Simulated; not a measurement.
# AuF6PS, PBE: a self-consistent calculation at fixed positions

Program: an electronic-structure code (development build), plane waves with its own PAW datasets. The cell is a crystal's, with a point defect. It was generated, and needn't be a real material.

## Input

Lengths are in Å, energies in eV and positions fractional. Keys for the starting density, mixing and convergence are left out.

```yaml
crystal:
  lattice:
    - [0.000526, 3.972609, 3.990213]
    - [3.960871, 0.07496, 3.915779]
    - [3.95304, 3.890344, 0.082791]
  atoms:
    - { symbol: Au, position: [0.508675, 0.498171, 0.496191] }
    - { symbol: F, position: [0.802552, 0.206588, 0.188929] }
    - { symbol: F, position: [0.203472, 0.811721, 0.197644] }
    - { symbol: F, position: [0.202473, 0.802459, 0.799937] }
    - { symbol: F, position: [0.799017, 0.200089, 0.797852] }
    - { symbol: F, position: [0.198109, 0.211923, 0.780119] }
    - { symbol: F, position: [0.801431, 0.798081, 0.205011] }
    - { symbol: P, position: [0.010377, 0.993805, 0.991741] }
    - { symbol: S, position: [0.221338, 0.281581, 0.250464] }
kpoints:
  mp_grid: { grid: [4, 4, 4], shift: [0.5, 0.5, 0.5] }
magnetization:
  spin_polarized: false
scf:
  occupations: { method: fermi_dirac }
  lower_state_search: "off"
hamiltonian:
  pseudopotentials: { kind: paw }
  xc: pbe
basis:
  ecutwfc: 420
```

## Result

- Free energy: -19650.5801 eV per cell, -2183.3978 eV per atom (its zero depends on the PAW datasets)
- Energy extrapolated to zero smearing: -19650.4590 eV per cell
- Valence electrons: 72
- k-points at the start of the run: 32
- Spin: not polarised

Electrons near each atom are the smooth valence density's integral over a sphere (radii in Å: Au 1.40, F 0.96, P 1.39, S 1.32). The spheres may overlap, only waves up to 11 Å⁻¹ are summed, and the values aren't ionic charges.

| Atom | Electrons |
|---|---|
| Au 1 | 17.57 |
| F 2 | 6.85 |
| F 3 | 6.89 |
| F 4 | 6.92 |
| F 5 | 6.89 |
| F 6 | 6.88 |
| F 7 | 6.88 |
| P 8 | 12.35 |
| S 9 | 4.85 |

Long-wave Fourier components of the smooth valence density, as its integral over the cell times exp(-iG·r), in electrons:

| h k l | d, Å | Re | Im |
|---|---|---|---|
| 1 1 1 | 4.588 | -0.42 | 4.43 |
| 1 0 0 | 4.587 | 0.01 | -3.49 |
| 0 1 0 | 4.471 | -1.72 | -4.52 |
| 0 0 1 | 4.459 | -1.21 | -3.99 |
| 0 1 1 | 3.957 | 27.4 | 1.25 |
| 1 1 0 | 3.909 | 26.8 | -1.38 |
| 1 0 1 | 3.892 | 27.0 | -0.34 |
| 2 1 1 | 2.815 | 8.06 | -0.59 |
| 1 2 1 | 2.784 | 7.92 | -0.75 |
| 1 0 -1 | 2.778 | 7.70 | -0.02 |
| 1 -1 0 | 2.777 | 7.80 | -0.04 |
| 1 1 2 | 2.772 | 7.88 | 0.67 |
| 0 1 -1 | 2.704 | 7.11 | -0.10 |
| 1 2 2 | 2.389 | -11.0 | -1.49 |

This state isn't known to be the ground state.
